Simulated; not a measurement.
# Sn2Rb4Au7, a composed functional: a self-consistent calculation at fixed positions

Program: an electronic-structure code (development build), plane waves with its own PAW datasets. The cell matches entry 7209423 of the Crystallography Open Database, at 0.988 times its volume per atom.

## Input

Lengths are in Å, energies in eV and positions fractional. Keys for the starting density, mixing and convergence are left out.

```yaml
crystal:
  lattice:
    - [3.387166, 1.95558161, 9.65864754]
    - [-3.387166, 1.95558161, 9.65864754]
    - [0.0, -3.91116322, 9.65864754]
  atoms:
    - { symbol: Sn, position: [0.4507, 0.4507, 0.4507] }
    - { symbol: Sn, position: [0.5493, 0.5493, 0.5493] }
    - { symbol: Rb, position: [0.8122, 0.8122, 0.8122] }
    - { symbol: Rb, position: [0.1878, 0.1878, 0.1878] }
    - { symbol: Au, position: [0.0, 0.0, 0.0] }
    - { symbol: Au, position: [0.7867, 0.1954, 0.7867] }
    - { symbol: Au, position: [0.7867, 0.7867, 0.1954] }
    - { symbol: Au, position: [0.1954, 0.7867, 0.7867] }
    - { symbol: Au, position: [0.2133, 0.8046, 0.2133] }
    - { symbol: Au, position: [0.8046, 0.2133, 0.2133] }
    - { symbol: Au, position: [0.2133, 0.2133, 0.8046] }
    - { symbol: Rb, position: [0.6848, 0.6848, 0.6848] }
    - { symbol: Rb, position: [0.3152, 0.3152, 0.3152] }
kpoints:
  mp_grid: { grid: [3, 3, 3], shift: [0.5, 0.5, 0.5] }
magnetization:
  spin_polarized: false
scf:
  occupations: { method: fermi_dirac }
  lower_state_search: "off"
hamiltonian:
  pseudopotentials: { kind: paw }
  xc: { exchange: rpw86, correlation: vwn5 }
basis:
  ecutwfc: 420
```

## Result

- Free energy: -118914.9680 eV per cell, -9147.3052 eV per atom (its zero depends on the PAW datasets)
- Energy extrapolated to zero smearing: -118914.8978 eV per cell
- Valence electrons: 197
- k-points at the start of the run: 6
- Spin: not polarised

Electrons near each atom are the smooth valence density's integral over a sphere (radii in Å: Sn 1.40, Rb 1.40, Au 1.40). The spheres may overlap, only waves up to 11 Å⁻¹ are summed, and the values aren't ionic charges.

| Atom | Electrons |
|---|---|
| Sn 1 | 12.48 |
| Sn 2 | 12.48 |
| Rb 3 | 7.46 |
| Rb 4 | 7.46 |
| Au 5 | 17.94 |
| Au 6 | 17.93 |
| Au 7 | 17.93 |
| Au 8 | 17.93 |
| Au 9 | 17.93 |
| Au 10 | 17.93 |
| Au 11 | 17.93 |
| Rb 12 | 7.46 |
| Rb 13 | 7.46 |

Long-wave Fourier components of the smooth valence density, as its integral over the cell times exp(-iG·r), in electrons:

| h k l | d, Å | Re | Im |
|---|---|---|---|
| 1 1 1 | 9.659 | 15.5 | 0.00 |
| 0 1 0 | 5.750 | 20.0 | 0.00 |
| 1 0 0 | 5.750 | 20.0 | 0.00 |
| 0 0 1 | 5.750 | 20.0 | 0.00 |
| 1 1 0 | 5.438 | 51.9 | 0.00 |
| 0 1 1 | 5.438 | 51.9 | 0.00 |
| 1 0 1 | 5.438 | 51.9 | 0.00 |
| 2 2 2 | 4.829 | -63.4 | 0.00 |
| 1 2 1 | 4.559 | -6.17 | 0.00 |
| 2 1 1 | 4.559 | -6.17 | 0.00 |
| 1 1 2 | 4.559 | -6.17 | 0.00 |
| 2 2 1 | 4.123 | -1.04 | 0.00 |
| 2 1 2 | 4.123 | -1.04 | 0.00 |
| 1 2 2 | 4.123 | -1.04 | 0.00 |

This state isn't known to be the ground state.
